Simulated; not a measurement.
# CsZn4As3, PBE: a self-consistent calculation at fixed positions

Program: an electronic-structure code (development build), plane waves with its own PAW datasets. The cell matches entry 4326066 of the Crystallography Open Database, at 0.996 times its volume per atom.

## Input

Lengths are in Å, energies in eV and positions fractional. Keys for the starting density, mixing and convergence are left out.

```yaml
crystal:
  lattice:
    - [4.173054, 0.0, 0.0]
    - [0.0, 4.173054, 0.0]
    - [0.0, 0.0, 10.556212]
  atoms:
    - { symbol: Cs, position: [0.0, 0.0, 0.5] }
    - { symbol: Zn, position: [0.0, 0.5, 0.15487] }
    - { symbol: Zn, position: [0.5, 0.0, 0.15487] }
    - { symbol: Zn, position: [0.0, 0.5, 0.84513] }
    - { symbol: Zn, position: [0.5, 0.0, 0.84513] }
    - { symbol: As, position: [0.5, 0.5, 0.28373] }
    - { symbol: As, position: [0.5, 0.5, 0.71627] }
    - { symbol: As, position: [0.0, 0.0, 0.0] }
kpoints:
  mp_grid: { grid: [4, 4, 2], shift: [0.0, 0.0, 0.5] }
magnetization:
  spin_polarized: false
scf:
  occupations: { method: fermi_dirac }
  lower_state_search: "off"
hamiltonian:
  pseudopotentials: { kind: paw }
  xc: pbe
basis:
  ecutwfc: 420
```

## Result

- Free energy: -33517.5156 eV per cell, -4189.6894 eV per atom (its zero depends on the PAW datasets)
- Energy extrapolated to zero smearing: -33517.4992 eV per cell
- Valence electrons: 102
- k-points at the start of the run: 6
- Spin: not polarised

Electrons near each atom are the smooth valence density's integral over a sphere (radii in Å: Cs 1.40, Zn 1.40, As 1.40). The spheres may overlap, only waves up to 11 Å⁻¹ are summed, and the values aren't ionic charges.

| Atom | Electrons |
|---|---|
| Cs 1 | 6.73 |
| Zn 2 | 11.31 |
| Zn 3 | 11.31 |
| Zn 4 | 11.31 |
| Zn 5 | 11.31 |
| As 6 | 14.23 |
| As 7 | 14.23 |
| As 8 | 14.30 |

Long-wave Fourier components of the smooth valence density, as its integral over the cell times exp(-iG·r), in electrons:

| h k l | d, Å | Re | Im |
|---|---|---|---|
| 0 0 1 | 10.556 | 26.3 | 0.00 |
| 0 0 2 | 5.278 | -20.1 | 0.00 |
| 0 1 0 | 4.173 | -7.29 | 0.00 |
| 1 0 0 | 4.173 | -7.29 | 0.00 |
| 0 1 1 | 3.881 | 12.1 | 0.00 |
| 0 1 -1 | 3.881 | 12.1 | 0.00 |
| 1 0 1 | 3.881 | 12.1 | 0.00 |
| 1 0 -1 | 3.881 | 12.1 | 0.00 |
| 0 0 3 | 3.519 | -15.1 | 0.00 |
| 0 1 2 | 3.273 | 33.6 | 0.00 |
| 0 1 -2 | 3.273 | 33.6 | 0.00 |
| 1 0 2 | 3.273 | 33.6 | 0.00 |
| 1 0 -2 | 3.273 | 33.6 | 0.00 |
| 1 1 0 | 2.951 | -0.48 | 0.00 |

This state isn't known to be the ground state.
